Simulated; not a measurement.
# Ag2Si2Cd2, r2SCAN: a self-consistent calculation at fixed positions

Program: an electronic-structure code (development build), plane waves with its own PAW datasets. The cell is a known structure type with other elements put in, at an estimated volume. It was generated, and needn't be a real material.

## Input

Lengths are in Å, energies in eV and positions fractional. Keys for the starting density, mixing and convergence are left out.

```yaml
crystal:
  lattice:
    - [2.095857, 3.630127, 0.0]
    - [-2.095857, 3.630127, 0.0]
    - [0.0, 0.0, 9.251963]
  atoms:
    - { symbol: Ag, position: [0.0, 0.0, 0.0] }
    - { symbol: Ag, position: [0.0, 0.0, 0.5] }
    - { symbol: Si, position: [0.3333, 0.3334, 0.25] }
    - { symbol: Si, position: [0.6666, 0.6667, 0.75] }
    - { symbol: Cd, position: [0.3333, 0.3334, 0.75] }
    - { symbol: Cd, position: [0.6666, 0.6667, 0.25] }
kpoints:
  mp_grid: { grid: [5, 5, 2], shift: [0.0, 0.0, 0.0] }
magnetization:
  spin_polarized: false
scf:
  occupations: { method: methfessel_paxton, width: 0.0659 }
  lower_state_search: "off"
hamiltonian:
  pseudopotentials: { kind: paw }
  xc: r2scan
basis:
  ecutwfc: 500
```

## Result

- Free energy: -33017.9560 eV per cell, -5502.9927 eV per atom (its zero depends on the PAW datasets)
- Energy extrapolated to zero smearing: -33017.9549 eV per cell
- Valence electrons: 86
- k-points at the start of the run: 18
- Spin: not polarised

Electrons near each atom are the smooth valence density's integral over a sphere (radii in Å: Ag 1.40, Si 1.40, Cd 1.40). The spheres may overlap, only waves up to 11 Å⁻¹ are summed, and the values aren't ionic charges.

| Atom | Electrons |
|---|---|
| Ag 1 | 17.80 |
| Ag 2 | 17.80 |
| Si 3 | 3.29 |
| Si 4 | 3.29 |
| Cd 5 | 19.02 |
| Cd 6 | 19.02 |

Long-wave Fourier components of the smooth valence density, as its integral over the cell times exp(-iG·r), in electrons:

| h k l | d, Å | Re | Im |
|---|---|---|---|
| 0 0 2 | 4.626 | -6.41 | 0.00 |
| 0 1 0 | 3.630 | 11.8 | 0.01 |
| 1 0 0 | 3.630 | 11.8 | -0.01 |
| 1 1 0 | 3.630 | 11.8 | 0.00 |
| 0 1 1 | 3.379 | 22.6 | -0.01 |
| 0 1 -1 | 3.379 | -22.6 | 0.01 |
| 1 0 1 | 3.379 | 22.6 | 0.01 |
| 1 0 -1 | 3.379 | -22.6 | -0.01 |
| 1 1 1 | 3.379 | -22.6 | 0.00 |
| 1 1 -1 | 3.379 | 22.6 | 0.00 |
| 0 1 2 | 2.856 | 38.2 | 0.00 |
| 0 1 -2 | 2.856 | 38.2 | 0.00 |
| 1 0 2 | 2.856 | 38.2 | 0.00 |
| 1 0 -2 | 2.856 | 38.2 | 0.00 |

This state isn't known to be the ground state.
